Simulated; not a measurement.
# VH2, PBE: a self-consistent calculation at fixed positions

Program: an electronic-structure code (development build), plane waves with its own PAW datasets. The cell is a known structure type with other elements put in, at an estimated volume. It was generated, and needn't be a real material.

## Input

Lengths are in Å, energies in eV and positions fractional. Keys for the starting density, mixing and convergence are left out.

```yaml
crystal:
  lattice:
    - [0.0, 2.216759, 2.216759]
    - [2.216759, 0.0, 2.216759]
    - [2.216759, 2.216759, 0.0]
  atoms:
    - { symbol: V, position: [0.0, 0.0, 0.0] }
    - { symbol: H, position: [0.25, 0.25, 0.25] }
    - { symbol: H, position: [0.75, 0.75, 0.75] }
kpoints:
  mp_grid: { grid: [7, 7, 7], shift: [0.0, 0.0, 0.0] }
magnetization:
  spin_polarized: false
scf:
  occupations: { method: fermi_dirac }
  lower_state_search: "off"
hamiltonian:
  pseudopotentials: { kind: paw }
  xc: pbe
basis:
  ecutwfc: 420
```

## Result

- Free energy: -2944.5933 eV per cell, -981.5311 eV per atom (its zero depends on the PAW datasets)
- Energy extrapolated to zero smearing: -2944.5634 eV per cell
- Valence electrons: 15
- k-points at the start of the run: 20
- Spin: not polarised

Electrons near each atom are the smooth valence density's integral over a sphere (radii in Å: V 1.40, H 0.66). The spheres may overlap, only waves up to 11 Å⁻¹ are summed, and the values aren't ionic charges.

| Atom | Electrons |
|---|---|
| V 1 | 12.23 |
| H 2 | 0.71 |
| H 3 | 0.71 |

Long-wave Fourier components of the smooth valence density, as its integral over the cell times exp(-iG·r), in electrons:

| h k l | d, Å | Re | Im |
|---|---|---|---|
| 0 0 1 | 2.560 | 7.28 | 0.00 |
| 0 1 0 | 2.560 | 7.28 | 0.00 |
| 1 0 0 | 2.560 | 7.28 | 0.00 |
| 1 1 1 | 2.560 | 7.28 | 0.00 |
| 0 1 1 | 2.217 | 5.38 | 0.00 |
| 1 0 1 | 2.217 | 5.38 | 0.00 |
| 1 1 0 | 2.217 | 5.38 | 0.00 |
| 1 2 1 | 1.567 | 4.64 | 0.00 |
| 2 1 1 | 1.567 | 4.64 | 0.00 |
| 0 1 -1 | 1.567 | 4.64 | 0.00 |
| 1 0 -1 | 1.567 | 4.64 | 0.00 |
| 1 1 2 | 1.567 | 4.64 | 0.00 |
| 1 -1 0 | 1.567 | 4.64 | 0.00 |
| 0 1 2 | 1.337 | 2.97 | 0.00 |

This state isn't known to be the ground state.
